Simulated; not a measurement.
# O6TaYBa2, B3LYP: a self-consistent calculation at fixed positions

Program: an electronic-structure code (development build), plane waves with its own PAW datasets. The cell matches entry 7117504 of the Crystallography Open Database, at 1.047 times its volume per atom.

## Input

Lengths are in Å, energies in eV and positions fractional. Keys for the starting density, mixing and convergence are left out.

```yaml
crystal:
  lattice:
    - [0.0, 5.976167, 0.0]
    - [5.976167, 0.0, 0.0]
    - [2.988083, 2.988083, -4.238284]
  atoms:
    - { symbol: O, position: [0.278, 0.242, 0.0] }
    - { symbol: O, position: [0.242, 0.722, 0.0] }
    - { symbol: O, position: [0.722, 0.758, 0.0] }
    - { symbol: O, position: [0.758, 0.278, 0.0] }
    - { symbol: Ta, position: [0.5, 0.5, 0.0] }
    - { symbol: O, position: [0.269, 0.269, 0.462] }
    - { symbol: O, position: [0.731, 0.731, 0.538] }
    - { symbol: "Y", position: [0.0, 0.0, 0.0] }
    - { symbol: Ba, position: [0.75, 0.25, 0.5] }
    - { symbol: Ba, position: [0.25, 0.75, 0.5] }
kpoints:
  mp_grid: { grid: [2, 2, 3], shift: [0, 0, 0] }
magnetization:
  spin_polarized: false
scf:
  occupations: { method: fermi_dirac, width: 0.1042 }
hamiltonian:
  pseudopotentials: { kind: paw }
  xc: b3lyp
basis:
  ecutwfc: 420
```

## Result

The hybrid ran on the mesh above. Its free energy and density were then corrected to a 4×4×4 mesh, by adding the change that a BLYP run showed between the two meshes.

- Free energy: -29170.9393 eV per cell, -2917.0939 eV per atom (its zero depends on the PAW datasets)
- Valence electrons: 80
- k-points at the start of the run: 8
- Spin: not polarised

Electrons near each atom are the smooth valence density's integral over a sphere (radii in Å: O 0.95, Ta 1.40, Y 1.40, Ba 1.40). The spheres may overlap, only waves up to 11 Å⁻¹ are summed, and the values aren't ionic charges.

| Atom | Electrons |
|---|---|
| O 1 | 5.77 |
| O 2 | 5.77 |
| O 3 | 5.77 |
| O 4 | 5.77 |
| Ta 5 | 11.72 |
| O 6 | 5.79 |
| O 7 | 5.79 |
| Y 8 | 9.15 |
| Ba 9 | 7.35 |
| Ba 10 | 7.35 |

Long-wave Fourier components of the smooth valence density, as its integral over the cell times exp(-iG·r), in electrons:

| h k l | d, Å | Re | Im |
|---|---|---|---|
| 0 1 0 | 4.884 | -4.28 | 0.00 |
| 0 1 1 | 4.884 | -4.28 | 0.00 |
| 1 0 0 | 4.884 | -4.28 | 0.00 |
| 1 0 1 | 4.884 | -4.28 | 0.00 |
| 0 0 1 | 4.238 | 15.8 | 0.00 |
| 1 1 1 | 4.226 | 15.3 | 0.00 |
| 1 -1 0 | 4.226 | 15.3 | 0.00 |
| 1 1 0 | 2.993 | 9.35 | 0.00 |
| 1 1 2 | 2.993 | 9.34 | 0.00 |
| 1 -1 1 | 2.993 | 9.34 | 0.00 |
| 1 -1 -1 | 2.993 | 9.34 | 0.00 |
| 0 2 1 | 2.988 | 9.83 | 0.00 |
| 2 0 1 | 2.988 | 9.83 | 0.00 |
| 0 1 -1 | 2.554 | 1.01 | 0.00 |

This state isn't known to be the ground state.
